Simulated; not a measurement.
# C8Sc6Rh2, a composed functional: a self-consistent calculation at fixed positions

Program: an electronic-structure code (development build), plane waves with its own PAW datasets. The cell is disordered. It was generated, and needn't be a real material.

## Input

Lengths are in Å, energies in eV and positions fractional. Keys for the starting density, mixing and convergence are left out.

```yaml
crystal:
  lattice:
    - [5.790366, 0.557686, 0.382537]
    - [0.792331, 5.924551, -0.621833]
    - [0.224554, 0.14385, 5.991758]
  atoms:
    - { symbol: C, position: [0.146196, 0.934126, 0.217172] }
    - { symbol: C, position: [0.678786, 0.800671, 0.055851] }
    - { symbol: C, position: [0.005799, 0.672566, 0.870892] }
    - { symbol: C, position: [0.269471, 0.470557, 0.84031] }
    - { symbol: Sc, position: [0.542976, 0.399165, 0.53058] }
    - { symbol: Sc, position: [0.907207, 0.578025, 0.282697] }
    - { symbol: Sc, position: [0.716169, 0.004369, 0.752935] }
    - { symbol: Sc, position: [0.567977, 0.407186, 0.057446] }
    - { symbol: C, position: [0.345226, 0.089497, 0.663087] }
    - { symbol: C, position: [0.828777, 0.969728, 0.326051] }
    - { symbol: C, position: [0.923086, 0.013903, 0.053948] }
    - { symbol: C, position: [0.215755, 0.668526, 0.069784] }
    - { symbol: Rh, position: [0.190793, 0.210843, 0.034497] }
    - { symbol: Rh, position: [0.45301, 0.032327, 0.310732] }
    - { symbol: Sc, position: [0.179794, 0.796509, 0.557385] }
    - { symbol: Sc, position: [0.993777, 0.337206, 0.667117] }
kpoints:
  mp_grid: { grid: [3, 3, 3], shift: [0.5, 0.0, 0.5] }
magnetization:
  spin_polarized: false
scf:
  occupations: { method: fermi_dirac }
  lower_state_search: "off"
hamiltonian:
  pseudopotentials: { kind: paw }
  xc: { exchange: rpw86, correlation: pbe }
basis:
  ecutwfc: 420
```

## Result

- Free energy: -27848.3084 eV per cell, -1740.5193 eV per atom (its zero depends on the PAW datasets)
- Energy extrapolated to zero smearing: -27848.1191 eV per cell
- Valence electrons: 132
- k-points at the start of the run: 14
- Spin: not polarised

Electrons near each atom are the smooth valence density's integral over a sphere (radii in Å: C 1.06, Sc 1.40, Rh 1.40). The spheres may overlap, only waves up to 11 Å⁻¹ are summed, and the values aren't ionic charges.

| Atom | Electrons |
|---|---|
| C 1 | 3.97 |
| C 2 | 3.57 |
| C 3 | 3.78 |
| C 4 | 3.95 |
| Sc 5 | 9.90 |
| Sc 6 | 10.00 |
| Sc 7 | 9.95 |
| Sc 8 | 9.85 |
| C 9 | 3.75 |
| C 10 | 3.74 |
| C 11 | 3.76 |
| C 12 | 3.87 |
| Rh 13 | 16.66 |
| Rh 14 | 16.67 |
| Sc 15 | 9.92 |
| Sc 16 | 9.98 |

Long-wave Fourier components of the smooth valence density, as its integral over the cell times exp(-iG·r), in electrons:

| h k l | d, Å | Re | Im |
|---|---|---|---|
| 0 0 1 | 5.934 | 4.78 | -8.78 |
| 0 1 0 | 5.835 | 9.26 | -14.4 |
| 1 0 0 | 5.644 | -0.25 | -10.5 |
| 1 1 0 | 4.617 | -13.4 | 5.59 |
| 0 1 -1 | 4.387 | -7.70 | -1.74 |
| 1 0 1 | 4.371 | 4.10 | 3.89 |
| 0 1 1 | 3.966 | 2.37 | -14.6 |
| 1 0 -1 | 3.857 | 7.37 | -12.5 |
| 1 1 1 | 3.684 | -13.2 | 9.48 |
| 1 -1 0 | 3.661 | -1.49 | -13.4 |
| 1 1 -1 | 3.605 | -0.03 | -11.5 |
| 1 -1 1 | 3.338 | 2.85 | 10.1 |
| 0 0 2 | 2.967 | 1.15 | -11.9 |
| 1 -1 -1 | 2.933 | 37.4 | 8.53 |

This state isn't known to be the ground state.
